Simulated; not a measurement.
# Fe2S4Cs2, LDA +U: a self-consistent calculation at fixed positions

Program: an electronic-structure code (development build), plane waves with its own PAW datasets. The cell is a known structure type with other elements put in, at an estimated volume. It was generated, and needn't be a real material.

## Input

Lengths are in Å, energies in eV and positions fractional. Keys for the starting density, mixing and convergence are left out.

```yaml
crystal:
  lattice:
    - [5.79553721, 0.0, 0.0]
    - [2.8977681, -6.76701097, 0.0]
    - [0.0, 0.0, -6.02869055]
  atoms:
    - { symbol: Fe, position: [0.0, 0.0, 0.75] }
    - { symbol: Fe, position: [0.0, 0.0, 0.25] }
    - { symbol: S, position: [0.103, 0.794, 0.0] }
    - { symbol: S, position: [0.897, 0.206, 0.5] }
    - { symbol: S, position: [0.897, 0.206, 0.0] }
    - { symbol: S, position: [0.103, 0.794, 0.5] }
    - { symbol: Cs, position: [0.319, 0.362, 0.75] }
    - { symbol: Cs, position: [0.681, 0.638, 0.25] }
kpoints:
  mp_grid: { grid: [4, 3, 3], shift: [0.0, 0.5, 0.5] }
magnetization:
  spin_polarized: false
scf:
  occupations: { method: fermi_dirac }
  lower_state_search: "off"
hamiltonian:
  pseudopotentials: { kind: paw }
  xc: lda
  hubbard:
    projectors: all-electron-ortho-atomic
    sites: [{ species: Fe, l: d, u_eff: 1.12 }]
basis:
  ecutwfc: 420
```

## Result

- Free energy: -23328.7174 eV per cell, -2916.0897 eV per atom (its zero depends on the PAW datasets)
- Energy extrapolated to zero smearing: -23328.5415 eV per cell
- Valence electrons: 74
- k-points at the start of the run: 14
- Spin: not polarised

Electrons near each atom are the smooth valence density's integral over a sphere (radii in Å: Fe 1.40, S 1.32, Cs 1.40). The spheres may overlap, only waves up to 11 Å⁻¹ are summed, and the values aren't ionic charges.

| Atom | Electrons |
|---|---|
| Fe 1 | 16.91 |
| Fe 2 | 16.91 |
| S 3 | 5.64 |
| S 4 | 5.64 |
| S 5 | 5.64 |
| S 6 | 5.64 |
| Cs 7 | 6.69 |
| Cs 8 | 6.69 |

Eigenvalues of the Hubbard occupation matrices (for one spin):

- Fe 1 3d: 0.55 0.57 0.68 0.76 0.91
- Fe 2 3d: 0.55 0.57 0.68 0.76 0.91

Long-wave Fourier components of the smooth valence density, as its integral over the cell times exp(-iG·r), in electrons:

| h k l | d, Å | Re | Im |
|---|---|---|---|
| 0 1 0 | 6.767 | 26.3 | 0.00 |
| 1 1 0 | 5.328 | 38.2 | 0.00 |
| 1 0 0 | 5.328 | 38.2 | 0.00 |
| 0 1 1 | 4.501 | 8.13 | 0.00 |
| 0 1 -1 | 4.501 | -8.13 | 0.00 |
| 1 0 1 | 3.992 | 8.50 | 0.00 |
| 1 0 -1 | 3.992 | -8.50 | 0.00 |
| 1 1 1 | 3.992 | -8.50 | 0.00 |
| 1 1 -1 | 3.992 | 8.50 | 0.00 |
| 1 2 0 | 3.560 | 27.7 | 0.00 |
| 1 -1 0 | 3.560 | 27.7 | 0.00 |
| 0 2 0 | 3.384 | 12.5 | 0.00 |
| 1 2 1 | 3.065 | 1.71 | 0.00 |
| 1 2 -1 | 3.065 | -1.71 | 0.00 |

This state isn't known to be the ground state.
